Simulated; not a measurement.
# Ga4Br4Te4, LDA: a self-consistent calculation at fixed positions

Program: an electronic-structure code (development build), plane waves with its own PAW datasets. The cell is a known structure type with other elements put in, at an estimated volume, with no exact symmetry. It was generated, and needn't be a real material.

## Input

Lengths are in Å, energies in eV and positions fractional. Keys for the starting density, mixing and convergence are left out.

```yaml
crystal:
  lattice:
    - [5.98270688, 0.00341813, -0.11840704]
    - [0.00844925, 14.46906326, 0.20884871]
    - [-0.0825938, 0.0589327, 4.1751829]
  atoms:
    - { symbol: Ga, position: [0.0215, 0.315674, 0.015568] }
    - { symbol: Ga, position: [0.988506, 0.685447, 0.979991] }
    - { symbol: Ga, position: [0.530324, 0.189138, 0.490789] }
    - { symbol: Ga, position: [0.482107, 0.815981, 0.519082] }
    - { symbol: Br, position: [0.273509, 0.427761, 0.997196] }
    - { symbol: Br, position: [0.741374, 0.568708, 0.98181] }
    - { symbol: Br, position: [0.76084, 0.073728, 0.492728] }
    - { symbol: Br, position: [0.237751, 0.927748, 0.499102] }
    - { symbol: Te, position: [0.240148, 0.154174, 0.9843] }
    - { symbol: Te, position: [0.752581, 0.849349, 0.002937] }
    - { symbol: Te, position: [0.739519, 0.346411, 0.503316] }
    - { symbol: Te, position: [0.258942, 0.655641, 0.526983] }
kpoints:
  mp_grid: { grid: [3, 2, 4], shift: [0.5, 0.0, 0.0] }
magnetization:
  spin_polarized: false
scf:
  occupations: { method: fermi_dirac, width: 0.0465 }
  lower_state_search: "off"
hamiltonian:
  pseudopotentials: { kind: paw }
  xc: lda
basis:
  ecutwfc: 420
```

## Result

- Free energy: -52917.5876 eV per cell, -4409.7990 eV per atom (its zero depends on the PAW datasets)
- Energy extrapolated to zero smearing: -52917.5876 eV per cell
- Valence electrons: 144
- k-points at the start of the run: 14
- Spin: not polarised

Electrons near each atom are the smooth valence density's integral over a sphere (radii in Å: Ga 1.40, Br 1.40, Te 1.40). The spheres may overlap, only waves up to 11 Å⁻¹ are summed, and the values aren't ionic charges.

| Atom | Electrons |
|---|---|
| Ga 1 | 12.14 |
| Ga 2 | 12.12 |
| Ga 3 | 12.23 |
| Ga 4 | 12.24 |
| Br 5 | 6.14 |
| Br 6 | 6.12 |
| Br 7 | 6.18 |
| Br 8 | 6.17 |
| Te 9 | 14.08 |
| Te 10 | 14.10 |
| Te 11 | 14.13 |
| Te 12 | 14.14 |

Long-wave Fourier components of the smooth valence density, as its integral over the cell times exp(-iG·r), in electrons:

| h k l | d, Å | Re | Im |
|---|---|---|---|
| 0 1 0 | 14.465 | 0.01 | -0.41 |
| 0 2 0 | 7.232 | -38.1 | 1.09 |
| 1 0 0 | 5.979 | -0.78 | 0.22 |
| 1 1 0 | 5.530 | -13.2 | 0.52 |
| 1 -1 0 | 5.522 | -15.8 | 0.61 |
| 0 3 0 | 4.822 | 0.03 | 1.00 |
| 1 2 0 | 4.613 | -27.0 | -0.76 |
| 1 -2 0 | 4.604 | 27.5 | 2.21 |
| 0 0 1 | 4.171 | 0.04 | 4.47 |
| 0 1 1 | 4.039 | -9.50 | -1.18 |
| 0 1 -1 | 3.978 | -0.72 | 1.29 |
| 1 3 0 | 3.757 | 34.0 | -2.27 |
| 1 -3 0 | 3.750 | 36.4 | -0.82 |
| 0 2 1 | 3.659 | 4.18 | -1.64 |

This state isn't known to be the ground state.
